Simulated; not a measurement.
# Ni2Hf2, PBEsol: a self-consistent calculation at fixed positions

Program: an electronic-structure code (development build), plane waves with its own PAW datasets. The cell is a known structure type with other elements put in, at an estimated volume, with no exact symmetry. It was generated, and needn't be a real material.

## Input

Lengths are in Å, energies in eV and positions fractional. Keys for the starting density, mixing and convergence are left out.

```yaml
crystal:
  lattice:
    - [3.163979, 0.011716, 0.002507]
    - [0.011716, 3.17367, 0.013601]
    - [0.005014, 0.027202, 6.250018]
  atoms:
    - { symbol: Ni, position: [0.495768, 0.522677, 0.2526175], spin: 1.33, spin_axis: [0.0, 0.0, 1.0] }
    - { symbol: Hf, position: [0.013074, 0.043847, 0.493883] }
    - { symbol: Ni, position: [0.495768, 0.522677, 0.7526175], spin: 1.33, spin_axis: [0.86603, 0.0, 0.5] }
    - { symbol: Hf, position: [0.013074, 0.043847, 0.993883] }
kpoints:
  mp_grid: { grid: [6, 6, 3], shift: [0.0, 0.0, 0.5] }
magnetization:
  noncollinear: true
  spin_orbit: false
scf:
  occupations: { method: fermi_dirac, width: 0.1233 }
hamiltonian:
  pseudopotentials: { kind: paw }
  xc: pbesol
basis:
  ecutwfc: 420
```

## Result

The moments were held by a constraint that the input above leaves out: spin_locking {"lock_directions": true}.

- Free energy: -42807.6949 eV per cell, -10701.9237 eV per atom (its zero depends on the PAW datasets)
- Energy extrapolated to zero smearing: -42807.5904 eV per cell
- Valence electrons: 88
- k-points at the start of the run: 56
- Spin: spinor wavefunctions, with every site's spin moment under 0.01 μB

Electrons near each atom are the smooth valence density's integral over a sphere (radii in Å: Ni 1.38, Hf 1.40). The spheres may overlap, only waves up to 11 Å⁻¹ are summed, and the values aren't ionic charges.

| Atom | Electrons |
|---|---|
| Ni 1 | 17.92 |
| Hf 2 | 24.10 |
| Ni 3 | 17.92 |
| Hf 4 | 24.10 |

Long-wave Fourier components of the smooth valence density, as its integral over the cell times exp(-iG·r), in electrons:

| h k l | d, Å | Re | Im |
|---|---|---|---|
| 0 1 0 | 3.174 | 6.93 | -5.85 |
| 1 0 0 | 3.164 | 7.86 | -3.72 |
| 0 0 2 | 3.125 | 7.78 | 3.68 |
| 1 1 0 | 2.249 | 48.4 | -12.2 |
| 0 1 2 | 2.236 | 49.2 | -9.36 |
| 1 -1 0 | 2.232 | 49.2 | 9.07 |
| 1 0 2 | 2.225 | 49.9 | -0.29 |
| 1 0 -2 | 2.222 | 49.4 | -2.94 |
| 0 1 -2 | 2.217 | 47.9 | -11.8 |
| 1 1 2 | 1.832 | 1.98 | -3.19 |
| 1 -1 -2 | 1.821 | 2.79 | -1.31 |
| 1 1 -2 | 1.819 | 0.61 | -7.50 |
| 1 -1 2 | 1.812 | 1.89 | 3.15 |
| 0 2 0 | 1.587 | 30.8 | -13.7 |
